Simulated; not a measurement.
# Pt3Cu, revPBE with spin-orbit coupling: a self-consistent calculation at fixed positions

Program: an electronic-structure code (development build), plane waves with its own PAW datasets. The cell is a known structure type with other elements put in, at an estimated volume. It was generated, and needn't be a real material.

## Input

Lengths are in Å, energies in eV and positions fractional. Keys for the starting density, mixing and convergence are left out.

```yaml
crystal:
  lattice:
    - [3.879786, 0.0, 0.0]
    - [0.0, 3.879786, 0.0]
    - [0.0, 0.0, 3.879786]
  atoms:
    - { symbol: Pt, position: [0.0, 0.5, 0.5] }
    - { symbol: Pt, position: [0.5, 0.0, 0.5] }
    - { symbol: Pt, position: [0.5, 0.5, 0.0] }
    - { symbol: Cu, position: [0.0, 0.0, 0.0], spin: 1, spin_axis: [0.0, 0.0, 1.0] }
kpoints:
  mp_grid: { grid: [5, 5, 5], shift: [0.0, 0.0, 0.0] }
magnetization:
  noncollinear: true
  spin_orbit: true
scf:
  occupations: { method: fermi_dirac }
hamiltonian:
  pseudopotentials: { kind: paw_fr }
  xc: revpbe
basis:
  ecutwfc: 420
```

## Result

- Free energy: -44331.8547 eV per cell, -11082.9637 eV per atom (its zero depends on the PAW datasets)
- Energy extrapolated to zero smearing: -44331.7780 eV per cell
- Valence electrons: 73
- k-points at the start of the run: 18
- Spin: spinor wavefunctions, with every site's spin moment under 0.01 μB

Electrons near each atom are the smooth valence density's integral over a sphere (radii in Å: Pt 1.40, Cu 1.40). The spheres may overlap, only waves up to 11 Å⁻¹ are summed, and the values aren't ionic charges.

| Atom | Electrons |
|---|---|
| Pt 1 | 17.05 |
| Pt 2 | 17.05 |
| Pt 3 | 17.05 |
| Cu 4 | 18.73 |

Long-wave Fourier components of the smooth valence density, as its integral over the cell times exp(-iG·r), in electrons:

| h k l | d, Å | Re | Im |
|---|---|---|---|
| 0 0 1 | 3.880 | 2.92 | 0.00 |
| 0 1 0 | 3.880 | 2.92 | 0.00 |
| 1 0 0 | 3.880 | 2.92 | 0.00 |
| 0 1 1 | 2.743 | 4.04 | 0.00 |
| 0 1 -1 | 2.743 | 4.04 | 0.00 |
| 1 0 1 | 2.743 | 4.04 | 0.00 |
| 1 0 -1 | 2.743 | 4.04 | 0.00 |
| 1 1 0 | 2.743 | 4.04 | 0.00 |
| 1 -1 0 | 2.743 | 4.04 | 0.00 |
| 1 1 1 | 2.240 | 35.2 | 0.00 |
| 1 1 -1 | 2.240 | 35.2 | 0.00 |
| 1 -1 1 | 2.240 | 35.2 | 0.00 |
| 1 -1 -1 | 2.240 | 35.2 | 0.00 |
| 0 0 2 | 1.940 | 29.2 | 0.00 |

This state isn't known to be the ground state.
